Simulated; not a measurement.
# CoCl2Ni2N2Li2, r2SCAN: a self-consistent calculation at fixed positions

Program: an electronic-structure code (development build), plane waves with its own PAW datasets. The cell is a stack of two films. It was generated, and needn't be a real material.

## Input

Lengths are in Å, energies in eV and positions fractional. Keys for the starting density, mixing and convergence are left out.

```yaml
crystal:
  lattice:
    - [3.58903, 0.008287, 0.02496]
    - [-0.890916, 3.486943, -0.02673]
    - [0.092049, -0.078373, 13.21659]
  atoms:
    - { symbol: Co, position: [0.696454, 0.619281, 0.199089], spin: 3.0 }
    - { symbol: Cl, position: [0.347711, 0.939499, 0.106456] }
    - { symbol: Cl, position: [0.023244, 0.275035, 0.289229] }
    - { symbol: Ni, position: [0.364552, 0.321459, 0.614997], spin: 2.0 }
    - { symbol: Ni, position: [0.338073, 0.809095, 0.88203], spin: 2.0 }
    - { symbol: "N", position: [0.816883, 0.287862, 0.608084] }
    - { symbol: "N", position: [0.816653, 0.774096, 0.879799] }
    - { symbol: Li, position: [0.844353, 0.812828, 0.521853] }
    - { symbol: Li, position: [0.864595, 0.280032, 0.797272] }
kpoints:
  mp_grid: { grid: [5, 5, 2], shift: [0.0, 0.0, 0.5] }
magnetization:
  spin_polarized: true
scf:
  occupations: { method: fermi_dirac }
hamiltonian:
  pseudopotentials: { kind: paw }
  xc: r2scan
basis:
  ecutwfc: 500
```

## Result

- Free energy: -20170.1509 eV per cell, -2241.1279 eV per atom (its zero depends on the PAW datasets)
- Energy extrapolated to zero smearing: -20170.0749 eV per cell
- Valence electrons: 83
- k-points at the start of the run: 25
- Spin: collinear
- Total spin moment of the cell: about 3.4 μB

Electrons near each atom are the smooth valence density's integral over a sphere (radii in Å: Co 1.39, Cl 1.28, Ni 1.38, N 1.02, Li 1.40). The spheres may overlap, only waves up to 11 Å⁻¹ are summed, and the values aren't ionic charges. The spin moments are the program's own, from other spheres that don't overlap.

| Atom | Electrons | Spin moment, μB |
|---|---|---|
| Co 1 | 16.10 | 2.44 |
| Cl 2 | 6.25 | 0.12 |
| Cl 3 | 6.27 | 0.09 |
| Ni 4 | 18.24 | 0.08 |
| Ni 5 | 18.09 | 0.23 |
| N 6 | 4.90 | 0.04 |
| N 7 | 4.80 | 0.12 |
| Li 8 | 2.79 | 0.00 |
| Li 9 | 2.92 | 0.00 |

Long-wave Fourier components of the smooth valence density, as its integral over the cell times exp(-iG·r), in electrons:

| h k l | d, Å | Re | Im |
|---|---|---|---|
| 0 0 1 | 13.215 | 6.45 | 6.73 |
| 0 0 2 | 6.607 | -11.4 | -11.6 |
| 0 0 3 | 4.405 | -15.7 | 39.3 |
| 0 1 0 | 3.489 | -7.49 | 6.74 |
| 1 0 0 | 3.479 | -14.3 | -4.56 |
| 0 1 -1 | 3.383 | 2.48 | 21.2 |
| 1 0 1 | 3.373 | 14.9 | -7.04 |
| 0 1 1 | 3.363 | 15.1 | 33.9 |
| 1 0 -1 | 3.356 | -21.6 | 5.51 |
| 0 0 4 | 3.304 | -29.8 | 2.24 |
| 0 1 -2 | 3.100 | 31.1 | -15.0 |
| 1 0 2 | 3.092 | 3.70 | -2.41 |
| 0 1 2 | 3.070 | -12.8 | 12.3 |
| 1 0 -2 | 3.065 | -7.15 | -19.3 |

This state isn't known to be the ground state.
